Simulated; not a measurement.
# Pr2Fe2Si4, PBE +U: a self-consistent calculation at fixed positions

Program: an electronic-structure code (development build), plane waves with its own PAW datasets. The cell is strained, with displaced atoms. It was generated, and needn't be a real material.

## Input

Lengths are in Å, energies in eV and positions fractional. Keys for the starting density, mixing and convergence are left out.

```yaml
crystal:
  lattice:
    - [4.150003, 7.1e-05, 0.012538]
    - [2.074853, -8.625173, -0.010084]
    - [-0.012273, -0.007708, -4.046161]
  atoms:
    - { symbol: Pr, position: [0.137114, 0.799347, 0.739978], spin: 2.0 }
    - { symbol: Pr, position: [0.863472, 0.215194, 0.207744], spin: 2.0 }
    - { symbol: Fe, position: [0.7631, 0.495733, 0.747361], spin: 4.0 }
    - { symbol: Fe, position: [0.223578, 0.487521, 0.269409], spin: 4.0 }
    - { symbol: Si, position: [0.459902, 0.094322, 0.770136], spin: 0.0 }
    - { symbol: Si, position: [0.540036, 0.942107, 0.311977], spin: 0.0 }
    - { symbol: Si, position: [0.288633, 0.366273, 0.72021], spin: 0.0 }
    - { symbol: Si, position: [0.700474, 0.650242, 0.259335], spin: 0.0 }
kpoints:
  mp_grid: { grid: [5, 2, 5], shift: [0.0, 0.5, 0.0] }
magnetization:
  spin_polarized: true
scf:
  occupations: { method: fermi_dirac }
hamiltonian:
  pseudopotentials: { kind: paw }
  xc: pbe
  hubbard:
    projectors: atomic
    sites:
      - { species: Fe, l: d, u: 5.47, j: 0.71 }
      - { species: Pr, l: f, u: 3.69, j: 0.42 }
basis:
  ecutwfc: 420
```

## Result

- Free energy: -25371.1871 eV per cell, -3171.3984 eV per atom (its zero depends on the PAW datasets)
- Energy extrapolated to zero smearing: -25371.1461 eV per cell
- Valence electrons: 74
- k-points at the start of the run: 25
- Spin: collinear
- Total spin moment of the cell: about -0.1 μB

Electrons near each atom are the smooth valence density's integral over a sphere (radii in Å: Pr 1.40, Fe 1.40, Si 1.40). The spheres may overlap, only waves up to 11 Å⁻¹ are summed, and the values aren't ionic charges. The spin moments are the program's own, from other spheres that don't overlap.

| Atom | Electrons | Spin moment, μB |
|---|---|---|
| Pr 1 | 10.43 | -1.99 |
| Pr 2 | 10.51 | 1.96 |
| Fe 3 | 15.82 | -2.46 |
| Fe 4 | 15.90 | 2.35 |
| Si 5 | 3.60 | 0.00 |
| Si 6 | 3.51 | 0.00 |
| Si 7 | 4.03 | -0.01 |
| Si 8 | 3.58 | 0.01 |

Long-wave Fourier components of the smooth valence density, as its integral over the cell times exp(-iG·r), in electrons:

| h k l | d, Å | Re | Im |
|---|---|---|---|
| 0 1 0 | 8.625 | -22.7 | -2.39 |
| 0 2 0 | 4.313 | 13.8 | 3.70 |
| 0 0 1 | 4.046 | -1.29 | 0.44 |
| 1 0 0 | 4.035 | 8.57 | 0.08 |
| 1 1 0 | 4.035 | 4.11 | -0.56 |
| 0 1 1 | 3.668 | -8.11 | -1.99 |
| 0 1 -1 | 3.658 | 11.8 | -2.72 |
| 1 -1 0 | 3.365 | -9.14 | -0.28 |
| 1 2 0 | 3.365 | 2.72 | 1.14 |
| 0 2 1 | 2.956 | -7.45 | -1.19 |
| 0 2 -1 | 2.945 | 1.80 | -2.04 |
| 0 3 0 | 2.875 | -27.2 | -2.90 |
| 1 0 -1 | 2.867 | 12.8 | 3.31 |
| 1 1 -1 | 2.864 | -13.9 | -4.33 |

This state isn't known to be the ground state. An open f shell has many self-consistent states, and a run often ends in a higher one.
